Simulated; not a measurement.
# YPt5, a composed functional: a self-consistent calculation at fixed positions

Program: an electronic-structure code (development build), plane waves with its own PAW datasets. The cell is a known structure type with other elements put in, at an estimated volume. It was generated, and needn't be a real material.

## Input

Lengths are in Å, energies in eV and positions fractional. Keys for the starting density, mixing and convergence are left out.

```yaml
crystal:
  lattice:
    - [5.389856, 0.0, 0.0]
    - [-2.694928, 4.667753, 0.0]
    - [0.0, 0.0, 4.490851]
  atoms:
    - { symbol: "Y", position: [0.0, 0.0, 0.0] }
    - { symbol: Pt, position: [0.5, 0.0, 0.5] }
    - { symbol: Pt, position: [0.5, 0.5, 0.5] }
    - { symbol: Pt, position: [0.0, 0.5, 0.5] }
    - { symbol: Pt, position: [0.3333, 0.6667, 0.0] }
    - { symbol: Pt, position: [0.6666, 0.3333, 0.0] }
kpoints:
  mp_grid: { grid: [2, 2, 2], shift: [0, 0, 0] }
magnetization:
  spin_polarized: false
scf:
  occupations: { method: cold, width: 0.2966 }
hamiltonian:
  pseudopotentials: { kind: paw }
  xc:
    exchange: pbe
    correlation: pbe
    exx: { coeff: 0.249, omega: 0.339 }
basis:
  ecutwfc: 420
```

## Result

The hybrid ran on the mesh above. Its free energy and density were then corrected to a 4×4×4 mesh, by adding the change that a PBE run showed between the two meshes.

- Free energy: -66481.3518 eV per cell, -11080.2253 eV per atom (its zero depends on the PAW datasets)
- Valence electrons: 101
- k-points at the start of the run: 6
- Spin: not polarised

Electrons near each atom are the smooth valence density's integral over a sphere (radii in Å: Y 1.40, Pt 1.40). The spheres may overlap, only waves up to 11 Å⁻¹ are summed, and the values aren't ionic charges.

| Atom | Electrons |
|---|---|
| Y 1 | 8.60 |
| Pt 2 | 17.09 |
| Pt 3 | 17.09 |
| Pt 4 | 17.09 |
| Pt 5 | 17.05 |
| Pt 6 | 17.05 |

Long-wave Fourier components of the smooth valence density, as its integral over the cell times exp(-iG·r), in electrons:

| h k l | d, Å | Re | Im |
|---|---|---|---|
| 0 1 0 | 4.668 | -21.4 | 0.00 |
| 1 0 0 | 4.668 | -21.4 | 0.00 |
| 1 -1 0 | 4.668 | -21.4 | 0.00 |
| 0 0 1 | 4.491 | -6.72 | 0.00 |
| 0 1 1 | 3.236 | 5.56 | 0.00 |
| 0 1 -1 | 3.236 | 5.56 | 0.00 |
| 1 0 1 | 3.236 | 5.55 | 0.00 |
| 1 0 -1 | 3.236 | 5.55 | 0.00 |
| 1 -1 1 | 3.236 | 5.55 | 0.00 |
| 1 -1 -1 | 3.236 | 5.55 | 0.00 |
| 1 1 0 | 2.695 | 14.0 | 0.01 |
| 1 -2 0 | 2.695 | 14.0 | 0.01 |
| 2 -1 0 | 2.695 | 14.0 | 0.01 |
| 0 2 0 | 2.334 | 19.8 | 0.00 |

This state isn't known to be the ground state.
